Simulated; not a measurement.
# LaSb, a composed functional: a self-consistent calculation at fixed positions

Program: an electronic-structure code (development build), plane waves with its own PAW datasets. The cell is a known structure type with other elements put in, at an estimated volume. It was generated, and needn't be a real material.

## Input

Lengths are in Å, energies in eV and positions fractional. Keys for the starting density, mixing and convergence are left out.

```yaml
crystal:
  lattice:
    - [0.0, 3.154283, 3.154283]
    - [3.154283, 0.0, 3.154283]
    - [3.154283, 3.154283, 0.0]
  atoms:
    - { symbol: La, position: [0.0, 0.0, 0.0] }
    - { symbol: Sb, position: [0.5, 0.5, 0.5] }
kpoints:
  mp_grid: { grid: [3, 3, 3], shift: [0, 0, 0] }
magnetization:
  spin_polarized: false
scf:
  occupations: { method: fermi_dirac, width: 0.0205 }
hamiltonian:
  pseudopotentials: { kind: paw }
  xc: { preset: r2scan0, exx: 0.354 }
basis:
  ecutwfc: 500
```

## Result

The hybrid ran on the mesh above. Its free energy and density were then corrected to a 5×5×5 mesh, by adding the change that an r2SCAN run showed between the two meshes.

- Free energy: -12766.7700 eV per cell, -6383.3850 eV per atom (its zero depends on the PAW datasets)
- Valence electrons: 26
- k-points at the start of the run: 4
- Spin: not polarised

Electrons near each atom are the smooth valence density's integral over a sphere (radii in Å: La 1.40, Sb 1.40). The spheres may overlap, only waves up to 11 Å⁻¹ are summed, and the values aren't ionic charges.

| Atom | Electrons |
|---|---|
| La 1 | 8.14 |
| Sb 2 | 13.47 |

Long-wave Fourier components of the smooth valence density, as its integral over the cell times exp(-iG·r), in electrons:

| h k l | d, Å | Re | Im |
|---|---|---|---|
| 0 0 1 | 3.642 | -5.19 | 0.00 |
| 0 1 0 | 3.642 | -5.19 | 0.00 |
| 1 0 0 | 3.642 | -5.19 | 0.00 |
| 1 1 1 | 3.642 | -5.19 | 0.00 |
| 0 1 1 | 3.154 | 13.6 | 0.00 |
| 1 0 1 | 3.154 | 13.6 | 0.00 |
| 1 1 0 | 3.154 | 13.6 | 0.00 |
| 0 1 -1 | 2.230 | 8.62 | 0.00 |
| 1 0 -1 | 2.230 | 8.62 | 0.00 |
| 1 1 2 | 2.230 | 8.62 | 0.00 |
| 1 2 1 | 2.230 | 8.62 | 0.00 |
| 1 -1 0 | 2.230 | 8.62 | 0.00 |
| 2 1 1 | 2.230 | 8.62 | 0.00 |
| 0 1 2 | 1.902 | -4.21 | 0.00 |

This state isn't known to be the ground state.
